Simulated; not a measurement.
# Re2Si4, r2SCAN: a self-consistent calculation at fixed positions

Program: an electronic-structure code (development build), plane waves with its own PAW datasets. The cell is a known structure type with other elements put in, then strained and with its atoms displaced. It was generated, and needn't be a real material.

## Input

Lengths are in Å, energies in eV and positions fractional. Keys for the starting density, mixing and convergence are left out.

```yaml
crystal:
  lattice:
    - [1.690515, 2.959661, 5.2e-05]
    - [-1.760912, 3.000305, 0.01825]
    - [-0.046928, 0.027248, 8.900577]
  atoms:
    - { symbol: Re, position: [0.381905, 0.311521, 0.281073] }
    - { symbol: Re, position: [0.726751, 0.678048, 0.759312] }
    - { symbol: Si, position: [0.234962, 0.397188, 0.537333] }
    - { symbol: Si, position: [0.665778, 0.607129, 0.055983] }
    - { symbol: Si, position: [0.370316, 0.288915, 0.961323] }
    - { symbol: Si, position: [0.734056, 0.600153, 0.445718] }
kpoints:
  mp_grid: { grid: [6, 6, 2], shift: [0.5, 0.0, 0.5] }
magnetization:
  spin_polarized: false
scf:
  occupations: { method: fermi_dirac, width: 0.0118 }
  lower_state_search: "off"
hamiltonian:
  pseudopotentials: { kind: paw }
  xc: r2scan
basis:
  ecutwfc: 500
```

## Result

- Free energy: -24308.1005 eV per cell, -4051.3501 eV per atom (its zero depends on the PAW datasets)
- Energy extrapolated to zero smearing: -24308.0985 eV per cell
- Valence electrons: 46
- k-points at the start of the run: 36
- Spin: not polarised

Electrons near each atom are the smooth valence density's integral over a sphere (radii in Å: Re 1.40, Si 1.40). The spheres may overlap, only waves up to 11 Å⁻¹ are summed, and the values aren't ionic charges.

| Atom | Electrons |
|---|---|
| Re 1 | 13.80 |
| Re 2 | 13.45 |
| Si 3 | 4.57 |
| Si 4 | 4.13 |
| Si 5 | 4.19 |
| Si 6 | 4.70 |

Long-wave Fourier components of the smooth valence density, as the integral over the cell of the density times exp(-iG·r), in electrons:

| h k l | d, Å | Re | Im |
|---|---|---|---|
| 0 0 1 | 8.900 | -1.92 | -0.47 |
| 0 0 2 | 4.450 | -14.0 | 5.68 |
| 0 1 0 | 3.017 | -9.80 | -0.68 |
| 1 1 0 | 2.979 | -11.6 | 2.80 |
| 0 0 3 | 2.967 | 3.19 | -1.77 |
| 1 0 0 | 2.956 | -8.27 | 2.68 |
| 0 1 1 | 2.868 | -12.4 | 1.36 |
| 0 1 -1 | 2.847 | 14.3 | 1.70 |
| 1 1 1 | 2.830 | 11.2 | -5.48 |
| 1 1 -1 | 2.820 | -9.77 | 2.09 |
| 1 0 -1 | 2.810 | 11.6 | -2.97 |
| 1 0 1 | 2.800 | -11.8 | 6.08 |
| 0 1 2 | 2.511 | 5.55 | -1.73 |
| 0 1 -2 | 2.483 | 1.93 | 0.67 |

This state isn't known to be the ground state.
